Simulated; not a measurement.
# Re4B4, PBE: a self-consistent calculation at fixed positions

Program: an electronic-structure code (development build), plane waves with its own PAW datasets. The cell is a known structure type with other elements put in, at an estimated volume. It was generated, and needn't be a real material.

## Input

Lengths are in Å, energies in eV and positions fractional. Keys for the starting density, mixing and convergence are left out.

```yaml
crystal:
  lattice:
    - [4.275561, 0.0, 0.0]
    - [0.0, 4.275561, 0.0]
    - [0.0, 0.0, 4.275561]
  atoms:
    - { symbol: Re, position: [0.14, 0.14, 0.14] }
    - { symbol: Re, position: [0.36, 0.86, 0.64] }
    - { symbol: Re, position: [0.64, 0.36, 0.86] }
    - { symbol: Re, position: [0.86, 0.64, 0.36] }
    - { symbol: B, position: [0.84, 0.84, 0.84] }
    - { symbol: B, position: [0.66, 0.16, 0.34] }
    - { symbol: B, position: [0.34, 0.66, 0.16] }
    - { symbol: B, position: [0.16, 0.34, 0.66] }
kpoints:
  mp_grid: { grid: [4, 4, 4], shift: [0.5, 0.5, 0.5] }
magnetization:
  spin_polarized: false
scf:
  occupations: { method: fermi_dirac }
  lower_state_search: "off"
hamiltonian:
  pseudopotentials: { kind: paw }
  xc: pbe
basis:
  ecutwfc: 420
```

## Result

- Free energy: -44094.4919 eV per cell, -5511.8115 eV per atom (its zero depends on the PAW datasets)
- Energy extrapolated to zero smearing: -44094.4216 eV per cell
- Valence electrons: 72
- k-points at the start of the run: 4
- Spin: not polarised

Electrons near each atom are the smooth valence density's integral over a sphere (radii in Å: Re 1.40, B 1.15). The spheres may overlap, only waves up to 11 Å⁻¹ are summed, and the values aren't ionic charges.

| Atom | Electrons |
|---|---|
| Re 1 | 14.49 |
| Re 2 | 14.49 |
| Re 3 | 14.49 |
| Re 4 | 14.49 |
| B 5 | 3.25 |
| B 6 | 3.25 |
| B 7 | 3.25 |
| B 8 | 3.25 |

Long-wave Fourier components of the smooth valence density, as its integral over the cell times exp(-iG·r), in electrons:

| h k l | d, Å | Re | Im |
|---|---|---|---|
| 0 1 1 | 3.023 | 0.00 | -13.8 |
| 0 1 -1 | 3.023 | 0.00 | -13.8 |
| 1 0 1 | 3.023 | 0.00 | -13.8 |
| 1 0 -1 | 3.023 | 0.00 | 13.8 |
| 1 1 0 | 3.023 | 0.00 | -13.8 |
| 1 -1 0 | 3.023 | 0.00 | -13.8 |
| 1 1 1 | 2.469 | 7.30 | 9.46 |
| 1 1 -1 | 2.469 | 7.30 | -9.46 |
| 1 -1 1 | 2.469 | 7.30 | -9.46 |
| 1 -1 -1 | 2.469 | 7.30 | 9.46 |
| 0 0 2 | 2.138 | -4.85 | 0.00 |
| 0 2 0 | 2.138 | -4.85 | 0.00 |
| 2 0 0 | 2.138 | -4.85 | 0.00 |
| 0 1 2 | 1.912 | 0.00 | -9.53 |

This state isn't known to be the ground state.
